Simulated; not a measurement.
# Te2Co2Lu7, r2SCAN: a self-consistent calculation at fixed positions

Program: an electronic-structure code (development build), plane waves with its own PAW datasets. The cell is a known structure type with other elements put in, then strained and with its atoms displaced. It was generated, and needn't be a real material.

## Input

Lengths are in Å, energies in eV and positions fractional. Keys for the starting density, mixing and convergence are left out.

```yaml
crystal:
  lattice:
    - [-1.641788, 7.696196, 4.932915]
    - [3.856003, 0.136259, 0.013788]
    - [2.180343, 7.71514, -4.744163]
  atoms:
    - { symbol: Te, position: [0.365492, 0.36972, 0.630683] }
    - { symbol: Co, position: [0.302284, 0.100221, 0.172364] }
    - { symbol: Co, position: [0.844006, 0.143308, 0.702947] }
    - { symbol: Te, position: [0.741441, 0.191203, 0.267328] }
    - { symbol: Lu, position: [0.073966, 0.721397, 0.620737] }
    - { symbol: Lu, position: [0.394396, 0.694727, 0.922257] }
    - { symbol: Lu, position: [0.999931, 0.976436, 0.996266] }
    - { symbol: Lu, position: [0.724427, 0.588749, 0.553214] }
    - { symbol: Lu, position: [0.445315, 0.570166, 0.289432] }
    - { symbol: Lu, position: [0.706296, 0.405296, 0.922435] }
    - { symbol: Lu, position: [0.042598, 0.332438, 0.309939] }
kpoints:
  mp_grid: { grid: [2, 5, 3], shift: [0.0, 0.0, 0.5] }
magnetization:
  spin_polarized: false
scf:
  occupations: { method: fermi_dirac, width: 0.1299 }
  lower_state_search: "off"
hamiltonian:
  pseudopotentials: { kind: paw }
  xc: r2scan
basis:
  ecutwfc: 500
```

## Result

- Free energy: -127463.9245 eV per cell, -11587.6295 eV per atom (its zero depends on the PAW datasets)
- Energy extrapolated to zero smearing: -127463.7068 eV per cell
- Valence electrons: 241
- k-points at the start of the run: 16
- Spin: not polarised

Electrons near each atom are the smooth valence density's integral over a sphere (radii in Å: Te 1.40, Co 1.39, Lu 1.40). The spheres may overlap, only waves up to 11 Å⁻¹ are summed, and the values aren't ionic charges.

| Atom | Electrons |
|---|---|
| Te 1 | 14.26 |
| Co 2 | 16.59 |
| Co 3 | 16.78 |
| Te 4 | 14.29 |
| Lu 5 | 22.84 |
| Lu 6 | 22.81 |
| Lu 7 | 22.67 |
| Lu 8 | 22.91 |
| Lu 9 | 22.83 |
| Lu 10 | 22.92 |
| Lu 11 | 22.85 |

Long-wave Fourier components of the smooth valence density, as its integral over the cell times exp(-iG·r), in electrons:

| h k l | d, Å | Re | Im |
|---|---|---|---|
| 1 0 0 | 8.288 | 9.66 | 8.47 |
| 0 0 1 | 8.110 | 2.60 | -0.80 |
| 1 0 1 | 7.690 | -33.0 | 1.35 |
| 1 0 -1 | 4.844 | 10.3 | -16.9 |
| 2 0 1 | 4.577 | 3.58 | -0.28 |
| 1 0 2 | 4.487 | -5.89 | -5.77 |
| 2 0 0 | 4.144 | 3.31 | 22.0 |
| 0 0 2 | 4.055 | -5.49 | -4.41 |
| 2 0 2 | 3.845 | -4.32 | 0.94 |
| 0 1 1 | 3.797 | 3.72 | -7.40 |
| 1 -1 0 | 3.674 | 17.1 | 3.22 |
| 0 1 0 | 3.584 | -33.0 | -6.92 |
| 1 -1 -1 | 3.570 | -23.8 | 8.04 |
| 1 1 1 | 3.345 | 16.4 | 3.01 |

This state isn't known to be the ground state.
